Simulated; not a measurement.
# SnCu2Te, r2SCAN with spin-orbit coupling: a self-consistent calculation at fixed positions

Program: an electronic-structure code (development build), plane waves with its own PAW datasets. The cell is a known structure type with other elements put in, then strained and with its atoms displaced. It was generated, and needn't be a real material.

## Input

Lengths are in Å, energies in eV and positions fractional. Keys for the starting density, mixing and convergence are left out.

```yaml
crystal:
  lattice:
    - [0.22061, 3.345187, 3.284838]
    - [3.379358, 0.111719, 3.39373]
    - [3.311411, 3.386132, 0.179666]
  atoms:
    - { symbol: Sn, position: [0.447461, 0.503175, 0.566277] }
    - { symbol: Cu, position: [0.197782, 0.223932, 0.282283], spin: 1, spin_axis: [0.69867, 0.71444, 0.03791] }
    - { symbol: Cu, position: [0.699727, 0.773736, 0.752491], spin: 1, spin_axis: [0.69867, 0.71444, 0.03791] }
    - { symbol: Te, position: [0.968944, 0.009334, 0.979846] }
kpoints:
  mp_grid: { grid: [5, 5, 5], shift: [0.5, 0.0, 0.0] }
magnetization:
  noncollinear: true
  spin_orbit: true
scf:
  occupations: { method: fermi_dirac }
hamiltonian:
  pseudopotentials: { kind: paw_fr }
  xc: r2scan
basis:
  ecutwfc: 500
```

## Result

- Free energy: -26268.7977 eV per cell, -6567.1994 eV per atom (its zero depends on the PAW datasets)
- Energy extrapolated to zero smearing: -26268.7692 eV per cell
- Valence electrons: 68
- k-points at the start of the run: 125
- Spin: spinor wavefunctions, with every site's spin moment under 0.01 μB

Electrons near each atom are the smooth valence density's integral over a sphere (radii in Å: Sn 1.40, Cu 1.40, Te 1.40). The spheres may overlap, only waves up to 11 Å⁻¹ are summed, and the values aren't ionic charges.

| Atom | Electrons |
|---|---|
| Sn 1 | 12.38 |
| Cu 2 | 18.63 |
| Cu 3 | 18.54 |
| Te 4 | 14.18 |

Long-wave Fourier components of the smooth valence density, as its integral over the cell times exp(-iG·r), in electrons:

| h k l | d, Å | Re | Im |
|---|---|---|---|
| 1 1 1 | 3.967 | -1.04 | 3.54 |
| 0 1 0 | 3.793 | 6.40 | -0.43 |
| 0 0 1 | 3.683 | -0.78 | 5.54 |
| 1 0 0 | 3.622 | 1.90 | -0.90 |
| 1 0 1 | 3.307 | -11.2 | -3.96 |
| 1 1 0 | 3.239 | -10.0 | -5.62 |
| 0 1 1 | 3.223 | -12.1 | 0.07 |
| 1 2 1 | 2.393 | 38.3 | 6.40 |
| 1 1 2 | 2.362 | 37.8 | 2.48 |
| 2 1 1 | 2.336 | 34.4 | 17.8 |
| 0 1 -1 | 2.293 | 36.9 | 3.90 |
| 1 -1 0 | 2.257 | 35.9 | 11.5 |
| 1 0 -1 | 2.190 | 33.0 | 14.6 |
| 2 1 2 | 2.039 | -0.55 | 4.22 |

This state isn't known to be the ground state.
